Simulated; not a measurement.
# B2Os3Lu, a composed functional: a self-consistent calculation at fixed positions

Program: an electronic-structure code (development build), plane waves with its own PAW datasets. The cell is strained, with displaced atoms. It was generated, and needn't be a real material.

## Input

Lengths are in Å, energies in eV and positions fractional. Keys for the starting density, mixing and convergence are left out.

```yaml
crystal:
  lattice:
    - [5.284753, -0.030988, -0.026134]
    - [-2.669213, 4.66382, 0.08631]
    - [-0.014679, 0.047504, 3.079413]
  atoms:
    - { symbol: B, position: [0.350523, 0.695878, 0.031204] }
    - { symbol: B, position: [0.699941, 0.335497, 0.007829] }
    - { symbol: Os, position: [0.520437, 0.013562, 0.490842], spin: 2.0 }
    - { symbol: Os, position: [0.454004, 0.459603, 0.496788], spin: 2.0 }
    - { symbol: Os, position: [0.032699, 0.52393, 0.55045], spin: 2.0 }
    - { symbol: Lu, position: [0.038762, 0.021277, 0.983161] }
kpoints:
  mp_grid: { grid: [2, 2, 4], shift: [0, 0, 0] }
magnetization:
  spin_polarized: true
scf:
  occupations: { method: fermi_dirac }
hamiltonian:
  pseudopotentials: { kind: paw }
  xc:
    exchange: pbe
    correlation: pbe
    exx: { coeff: 0.266, omega: 0.307 }
basis:
  ecutwfc: 420
```

## Result

The hybrid ran on the mesh above. Its free energy and density were then corrected to a 4×4×6 mesh, by adding the change that a PBE run showed between the two meshes.

- Free energy: -49203.1732 eV per cell, -8200.5289 eV per atom (its zero depends on the PAW datasets)
- Valence electrons: 79
- k-points at the start of the run: 12
- Spin: collinear, with every site's spin moment under 0.01 μB

Electrons near each atom are the smooth valence density's integral over a sphere (radii in Å: B 1.15, Os 1.40, Lu 1.40). The spheres may overlap, only waves up to 11 Å⁻¹ are summed, and the values aren't ionic charges.

| Atom | Electrons |
|---|---|
| B 1 | 3.54 |
| B 2 | 3.35 |
| Os 3 | 15.51 |
| Os 4 | 15.40 |
| Os 5 | 15.57 |
| Lu 6 | 23.11 |

Long-wave Fourier components of the smooth valence density, as its integral over the cell times exp(-iG·r), in electrons:

| h k l | d, Å | Re | Im |
|---|---|---|---|
| 0 1 0 | 4.646 | 6.92 | -4.95 |
| 1 -1 0 | 4.616 | 5.70 | -0.47 |
| 1 0 0 | 4.571 | 6.23 | -9.23 |
| 0 0 1 | 3.078 | -7.32 | 3.68 |
| 1 -2 0 | 2.686 | 10.2 | 2.63 |
| 1 1 0 | 2.659 | 8.42 | 2.11 |
| 2 -1 0 | 2.642 | 9.50 | -7.78 |
| 0 1 1 | 2.604 | 21.6 | -1.44 |
| 1 -1 -1 | 2.590 | 21.2 | -2.33 |
| 1 0 1 | 2.562 | 22.5 | 3.83 |
| 1 0 -1 | 2.545 | 20.9 | -5.53 |
| 1 -1 1 | 2.534 | 21.2 | -2.87 |
| 0 1 -1 | 2.530 | 21.1 | 0.42 |
| 0 2 0 | 2.323 | 31.2 | -3.52 |

This state isn't known to be the ground state.
